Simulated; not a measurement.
# N2SbSm2, RPBE +U: a self-consistent calculation at fixed positions

Program: an electronic-structure code (development build), plane waves with its own PAW datasets. The cell is a known structure type with other elements put in, at an estimated volume. It was generated, and needn't be a real material.

## Input

Lengths are in Å, energies in eV and positions fractional. Keys for the starting density, mixing and convergence are left out.

```yaml
crystal:
  lattice:
    - [0.0, 3.973885, 0.0]
    - [3.973885, 0.0, 0.0]
    - [1.986942, 1.986942, -6.659128]
  atoms:
    - { symbol: "N", position: [0.25, 0.75, 0.5] }
    - { symbol: "N", position: [0.75, 0.25, 0.5] }
    - { symbol: Sb, position: [0.0, 0.0, 0.0] }
    - { symbol: Sm, position: [0.344, 0.344, 0.312], spin: 5.0 }
    - { symbol: Sm, position: [0.656, 0.656, 0.688], spin: 5.0 }
kpoints:
  mp_grid: { grid: [5, 5, 3], shift: [0.5, 0.5, 0.5] }
magnetization:
  spin_polarized: true
scf:
  occupations: { method: methfessel_paxton, width: 0.1484 }
hamiltonian:
  pseudopotentials: { kind: paw }
  xc: rpbe
  hubbard:
    projectors: all-electron-ortho-atomic
    sites: [{ species: Sm, l: f, u: 4.42, j: 0.52 }]
    double_counting: amf
basis:
  ecutwfc: 420
```

## Result

- Free energy: -23785.1782 eV per cell, -4757.0356 eV per atom (its zero depends on the PAW datasets)
- Energy extrapolated to zero smearing: -23785.1766 eV per cell
- Valence electrons: 57
- k-points at the start of the run: 38 (the crystal's symmetry wasn't imposed)
- Spin: collinear
- Total spin moment of the cell: about 0.9 μB

Electrons near each atom are the smooth valence density's integral over a sphere (radii in Å: N 1.02, Sb 1.40, Sm 1.40). The spheres may overlap, only waves up to 11 Å⁻¹ are summed, and the values aren't ionic charges. The spin moments are the program's own, from other spheres that don't overlap.

| Atom | Electrons | Spin moment, μB |
|---|---|---|
| N 1 | 4.73 | -0.38 |
| N 2 | 4.73 | -0.38 |
| Sb 3 | 13.01 | -0.09 |
| Sm 4 | 13.78 | 0.88 |
| Sm 5 | 13.78 | 0.88 |

Long-wave Fourier components of the smooth valence density, as its integral over the cell times exp(-iG·r), in electrons:

| h k l | d, Å | Re | Im |
|---|---|---|---|
| 0 0 1 | 6.659 | -6.72 | 0.00 |
| 0 1 0 | 3.808 | -1.14 | 0.00 |
| 1 0 0 | 3.808 | -1.13 | 0.00 |
| 0 1 1 | 3.808 | -1.11 | 0.00 |
| 1 0 1 | 3.808 | -1.12 | 0.00 |
| 0 0 2 | 3.330 | 3.52 | 0.00 |
| 0 1 -1 | 2.961 | 25.4 | 0.00 |
| 1 0 -1 | 2.961 | 25.4 | 0.00 |
| 0 1 2 | 2.961 | 25.5 | 0.00 |
| 1 0 2 | 2.961 | 25.4 | 0.00 |
| 1 -1 0 | 2.810 | 18.0 | 0.00 |
| 1 1 1 | 2.810 | 18.0 | 0.00 |
| 1 1 0 | 2.589 | 8.15 | 0.00 |
| 1 -1 1 | 2.589 | 8.15 | 0.00 |

This state isn't known to be the ground state. An open f shell has many self-consistent states, and a run often ends in a higher one.
